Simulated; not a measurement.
# Te8Ce4, PBE +U: a self-consistent calculation at fixed positions

Program: an electronic-structure code (development build), plane waves with its own PAW datasets. The cell matches entry 9008336 of the Crystallography Open Database, at 0.966 times its volume per atom.

## Input

Lengths are in Å, energies in eV and positions fractional. Keys for the starting density, mixing and convergence are left out.

```yaml
crystal:
  lattice:
    - [4.46856243, 0.0, 0.0]
    - [0.0, 8.93712485, 0.0]
    - [0.0, 0.0, 9.01621445]
  atoms:
    - { symbol: Te, position: [0.0, 0.0, 0.0] }
    - { symbol: Te, position: [0.0, 0.5, 0.0] }
    - { symbol: Te, position: [0.5, 0.25, 0.0] }
    - { symbol: Te, position: [0.5, 0.75, 0.0] }
    - { symbol: Te, position: [0.5, 0.0, 0.625] }
    - { symbol: Te, position: [0.5, 0.5, 0.625] }
    - { symbol: Te, position: [0.0, 0.25, 0.375] }
    - { symbol: Te, position: [0.0, 0.75, 0.375] }
    - { symbol: Ce, position: [0.5, 0.0, 0.26], spin: 1.0 }
    - { symbol: Ce, position: [0.5, 0.5, 0.26], spin: -1.0 }
    - { symbol: Ce, position: [0.0, 0.25, 0.74], spin: 1.0 }
    - { symbol: Ce, position: [0.0, 0.75, 0.74], spin: -1.0 }
kpoints:
  mp_grid: { grid: [4, 2, 2], shift: [0.5, 0.5, 0.0] }
magnetization:
  spin_polarized: true
scf:
  occupations: { method: fermi_dirac }
hamiltonian:
  pseudopotentials: { kind: paw }
  xc: pbe
  hubbard:
    projectors: all-electron-ortho-atomic
    sites: [{ species: Ce, l: f, u_eff: 2.75 }]
basis:
  ecutwfc: 420
```

## Result

- Free energy: -82154.7921 eV per cell, -6846.2327 eV per atom (its zero depends on the PAW datasets)
- Energy extrapolated to zero smearing: -82154.7177 eV per cell
- Valence electrons: 176
- k-points at the start of the run: 8 (the crystal's symmetry wasn't imposed)
- Spin: collinear
- Total spin moment of the cell: about 0.0 μB

Electrons near each atom are the smooth valence density's integral over a sphere (radii in Å: Te 1.40, Ce 1.40). The spheres may overlap, only waves up to 11 Å⁻¹ are summed, and the values aren't ionic charges. The spin moments are the program's own, from other spheres that don't overlap.

| Atom | Electrons | Spin moment, μB |
|---|---|---|
| Te 1 | 14.17 | -0.01 |
| Te 2 | 14.17 | 0.01 |
| Te 3 | 14.17 | -0.01 |
| Te 4 | 14.17 | 0.01 |
| Te 5 | 14.18 | 0.00 |
| Te 6 | 14.18 | 0.00 |
| Te 7 | 14.18 | 0.00 |
| Te 8 | 14.18 | 0.00 |
| Ce 9 | 9.28 | 1.00 |
| Ce 10 | 9.28 | -1.00 |
| Ce 11 | 9.28 | 1.00 |
| Ce 12 | 9.28 | -1.00 |

Long-wave Fourier components of the smooth valence density, as its integral over the cell times exp(-iG·r), in electrons:

| h k l | d, Å | Re | Im |
|---|---|---|---|
| 0 0 1 | 9.016 | 14.6 | 0.00 |
| 0 0 2 | 4.508 | 19.4 | 0.00 |
| 1 0 1 | 4.004 | 0.00 | -6.24 |
| 1 0 -1 | 4.004 | 0.00 | 6.24 |
| 0 2 1 | 4.004 | 0.00 | 6.24 |
| 0 2 -1 | 4.004 | 0.00 | -6.24 |
| 1 0 2 | 3.174 | 0.00 | 37.2 |
| 1 0 -2 | 3.174 | 0.00 | -37.2 |
| 0 2 2 | 3.174 | 0.00 | -37.2 |
| 0 2 -2 | 3.174 | 0.00 | 37.2 |
| 1 2 0 | 3.160 | -19.9 | 0.00 |
| 1 -2 0 | 3.160 | -19.9 | 0.00 |
| 0 0 3 | 3.005 | 67.3 | 0.00 |
| 1 2 1 | 2.982 | 65.0 | 0.00 |

This state isn't known to be the ground state. An open f shell has many self-consistent states, and a run often ends in a higher one.
